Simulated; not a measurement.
# KAsH6, HSE06: a self-consistent calculation at fixed positions

Program: an electronic-structure code (development build), plane waves with its own PAW datasets. The cell is a known structure type with other elements put in, at an estimated volume. It was generated, and needn't be a real material.

## Input

Lengths are in Å, energies in eV and positions fractional. Keys for the starting density, mixing and convergence are left out.

```yaml
crystal:
  lattice:
    - [3.369298, 1.94526, 2.22358]
    - [-3.369298, 1.94526, 2.22358]
    - [0.0, -3.89053, 2.22358]
  atoms:
    - { symbol: K, position: [0.5, 0.50001, 0.5] }
    - { symbol: As, position: [0.0, 0.0, 0.0] }
    - { symbol: H, position: [0.2673, 0.2254, 0.9216] }
    - { symbol: H, position: [0.9216, 0.2673, 0.2254] }
    - { symbol: H, position: [0.2254, 0.9216, 0.2673] }
    - { symbol: H, position: [0.7327, 0.7746, 0.0784] }
    - { symbol: H, position: [0.0784, 0.7327, 0.7746] }
    - { symbol: H, position: [0.7746, 0.0784, 0.7327] }
kpoints:
  mp_grid: { grid: [3, 3, 3], shift: [0, 0, 0] }
magnetization:
  spin_polarized: false
scf:
  occupations: { method: fermi_dirac }
hamiltonian:
  pseudopotentials: { kind: paw }
  xc: hse06
basis:
  ecutwfc: 420
```

## Result

The hybrid ran on the mesh above. Its free energy and density were then corrected to a 4×4×4 mesh, by adding the change that a PBE run showed between the two meshes.

- Free energy: -6489.3936 eV per cell, -811.1742 eV per atom (its zero depends on the PAW datasets)
- Valence electrons: 30
- k-points at the start of the run: 6
- Spin: not polarised

Electrons near each atom are the smooth valence density's integral over a sphere (radii in Å: K 1.40, As 1.40, H 0.66). The spheres may overlap, only waves up to 11 Å⁻¹ are summed, and the values aren't ionic charges.

| Atom | Electrons |
|---|---|
| K 1 | 7.84 |
| As 2 | 15.03 |
| H 3 | 0.74 |
| H 4 | 0.74 |
| H 5 | 0.74 |
| H 6 | 0.74 |
| H 7 | 0.74 |
| H 8 | 0.74 |

Long-wave Fourier components of the smooth valence density, as its integral over the cell times exp(-iG·r), in electrons:

| h k l | d, Å | Re | Im |
|---|---|---|---|
| 0 1 0 | 4.392 | 7.17 | 0.00 |
| 1 0 0 | 4.392 | 7.17 | 0.00 |
| 0 0 1 | 4.392 | 7.17 | 0.00 |
| 1 -1 0 | 3.369 | 16.3 | 0.00 |
| 1 0 -1 | 3.369 | 16.3 | 0.00 |
| 0 1 -1 | 3.369 | 16.3 | 0.00 |
| 0 1 1 | 2.896 | 14.6 | 0.00 |
| 1 1 0 | 2.896 | 14.6 | 0.00 |
| 1 0 1 | 2.896 | 14.6 | 0.00 |
| 1 -1 -1 | 2.673 | 5.77 | 0.00 |
| 1 1 -1 | 2.673 | 5.77 | 0.00 |
| 1 -1 1 | 2.673 | 5.77 | 0.00 |
| 1 1 1 | 2.224 | 1.47 | 0.00 |
| 0 2 0 | 2.196 | 9.78 | 0.00 |

This state isn't known to be the ground state.
